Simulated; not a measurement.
# Ho4Ni8, PBE: a self-consistent calculation at fixed positions

Program: an electronic-structure code (development build), plane waves with its own PAW datasets. The cell matches entry 1538295 of the Crystallography Open Database, at 0.993 times its volume per atom.

## Input

Lengths are in Å, energies in eV and positions fractional. Keys for the starting density, mixing and convergence are left out.

```yaml
crystal:
  lattice:
    - [0.0, 7.11543605, 7.11543605]
    - [3.55771802, 0.0, 3.55771802]
    - [3.55771802, 3.55771802, 0.0]
  atoms:
    - { symbol: Ho, position: [0.0, 0.0, 0.0], spin: 4.0 }
    - { symbol: Ho, position: [0.5, 0.0, 0.0], spin: 4.0 }
    - { symbol: Ho, position: [0.125, 0.25, 0.25], spin: 4.0 }
    - { symbol: Ho, position: [0.625, 0.25, 0.25], spin: 4.0 }
    - { symbol: Ni, position: [0.3125, 0.625, 0.625], spin: 2.0 }
    - { symbol: Ni, position: [0.8125, 0.625, 0.625], spin: 2.0 }
    - { symbol: Ni, position: [0.0625, 0.625, 0.625], spin: 2.0 }
    - { symbol: Ni, position: [0.5625, 0.625, 0.625], spin: 2.0 }
    - { symbol: Ni, position: [0.3125, 0.625, 0.125], spin: 2.0 }
    - { symbol: Ni, position: [0.8125, 0.625, 0.125], spin: 2.0 }
    - { symbol: Ni, position: [0.3125, 0.125, 0.625], spin: 2.0 }
    - { symbol: Ni, position: [0.8125, 0.125, 0.625], spin: 2.0 }
kpoints:
  mp_grid: { grid: [3, 5, 5], shift: [0.5, 0.5, 0.5] }
magnetization:
  spin_polarized: true
scf:
  occupations: { method: fermi_dirac }
hamiltonian:
  pseudopotentials: { kind: paw }
  xc: pbe
basis:
  ecutwfc: 420
```

## Result

- Free energy: -91999.8189 eV per cell, -7666.6516 eV per atom (its zero depends on the PAW datasets)
- Energy extrapolated to zero smearing: -91999.5451 eV per cell
- Valence electrons: 228
- k-points at the start of the run: 38 (the crystal's symmetry wasn't imposed)
- Spin: collinear

Electrons near each atom are the smooth valence density's integral over a sphere (radii in Å: Ho 1.40, Ni 1.38). The spheres may overlap, only waves up to 11 Å⁻¹ are summed, and the values aren't ionic charges. The spin moments are the program's own, from other spheres that don't overlap.

| Atom | Electrons | Spin moment, μB |
|---|---|---|
| Ho 1 | 19.05 | 3.65 |
| Ho 2 | 19.06 | 3.65 |
| Ho 3 | 19.05 | 3.65 |
| Ho 4 | 19.05 | 3.65 |
| Ni 5 | 17.84 | 0.05 |
| Ni 6 | 17.84 | 0.05 |
| Ni 7 | 17.84 | 0.04 |
| Ni 8 | 17.84 | 0.04 |
| Ni 9 | 17.84 | 0.05 |
| Ni 10 | 17.84 | 0.05 |
| Ni 11 | 17.84 | 0.05 |
| Ni 12 | 17.84 | 0.05 |

Long-wave Fourier components of the smooth valence density, as its integral over the cell times exp(-iG·r), in electrons:

| h k l | d, Å | Re | Im |
|---|---|---|---|
| 2 0 0 | 4.108 | -11.3 | 11.3 |
| 2 1 1 | 4.108 | -11.3 | -11.3 |
| 0 0 1 | 4.108 | -11.3 | 11.3 |
| 0 1 0 | 4.108 | -11.3 | 11.3 |
| 4 1 1 | 2.516 | 47.0 | 0.00 |
| 2 0 -1 | 2.516 | 47.0 | 0.00 |
| 2 -1 0 | 2.516 | 47.0 | 0.00 |
| 0 1 -1 | 2.516 | 47.0 | 0.00 |
| 2 1 2 | 2.516 | 47.0 | 0.00 |
| 2 2 1 | 2.516 | 47.0 | 0.00 |
| 4 0 1 | 2.145 | 51.5 | 51.5 |
| 4 1 0 | 2.145 | 51.5 | 51.5 |
| 4 1 2 | 2.145 | 51.5 | -51.5 |
| 4 2 1 | 2.145 | 51.5 | -51.5 |

This state isn't known to be the ground state. An open f shell has many self-consistent states, and a run often ends in a higher one.
